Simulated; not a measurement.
# Be2Re2, a composed functional: a self-consistent calculation at fixed positions

Program: an electronic-structure code (development build), plane waves with its own PAW datasets. The cell is a known structure type with other elements put in, at an estimated volume. It was generated, and needn't be a real material.

## Input

Lengths are in Å, energies in eV and positions fractional. Keys for the starting density, mixing and convergence are left out.

```yaml
crystal:
  lattice:
    - [1.49655302, 2.59210484, 0.0]
    - [-1.49655302, 2.59210484, 0.0]
    - [0.0, 0.0, 4.86077789]
  atoms:
    - { symbol: Be, position: [0.33333, 0.33334, 0.0], spin: 0.0 }
    - { symbol: Be, position: [0.66666, 0.66667, 0.5], spin: 0.0 }
    - { symbol: Re, position: [0.33333, 0.33334, 0.3773], spin: 2.0 }
    - { symbol: Re, position: [0.66666, 0.66667, 0.8773], spin: -2.0 }
kpoints:
  mp_grid: { grid: [7, 7, 4], shift: [0, 0, 0] }
magnetization:
  spin_polarized: true
scf:
  occupations: { method: cold, width: 0.0227 }
hamiltonian:
  pseudopotentials: { kind: paw }
  xc:
    exchange: pbe
    correlation: pbe
    exx: { coeff: 0.195, omega: 0.111 }
basis:
  ecutwfc: 420
```

## Result

- Free energy: -21909.0149 eV per cell, -5477.2537 eV per atom (its zero depends on the PAW datasets)
- Energy extrapolated to zero smearing: -21909.0149 eV per cell
- Valence electrons: 34
- k-points at the start of the run: 28
- Spin: collinear
- Total spin moment of the cell: about 0.1 μB

Electrons near each atom are the smooth valence density's integral over a sphere (radii in Å: Be 1.31, Re 1.40). The spheres may overlap, only waves up to 11 Å⁻¹ are summed, and the values aren't ionic charges. The spin moments are the program's own, from other spheres that don't overlap.

| Atom | Electrons | Spin moment, μB |
|---|---|---|
| Be 1 | 6.51 | 0.01 |
| Be 2 | 6.51 | 0.01 |
| Re 3 | 14.69 | 0.02 |
| Re 4 | 14.69 | 0.02 |

Long-wave Fourier components of the smooth valence density, as its integral over the cell times exp(-iG·r), in electrons:

| h k l | d, Å | Re | Im |
|---|---|---|---|
| 0 1 0 | 2.592 | -7.51 | 0.00 |
| 1 0 0 | 2.592 | -7.51 | 0.00 |
| 1 1 0 | 2.592 | -7.51 | 0.00 |
| 0 0 2 | 2.430 | 1.34 | 12.7 |
| 0 1 1 | 2.287 | -6.97 | 6.53 |
| 0 1 -1 | 2.287 | 6.97 | 6.53 |
| 1 0 1 | 2.287 | -6.97 | 6.53 |
| 1 0 -1 | 2.287 | 6.97 | 6.53 |
| 1 1 1 | 2.287 | 6.97 | -6.53 |
| 1 1 -1 | 2.287 | -6.97 | -6.53 |
| 0 1 2 | 1.773 | -0.17 | -3.56 |
| 0 1 -2 | 1.773 | -0.17 | 3.56 |
| 1 0 2 | 1.773 | -0.17 | -3.56 |
| 1 0 -2 | 1.773 | -0.17 | 3.56 |

This state isn't known to be the ground state.
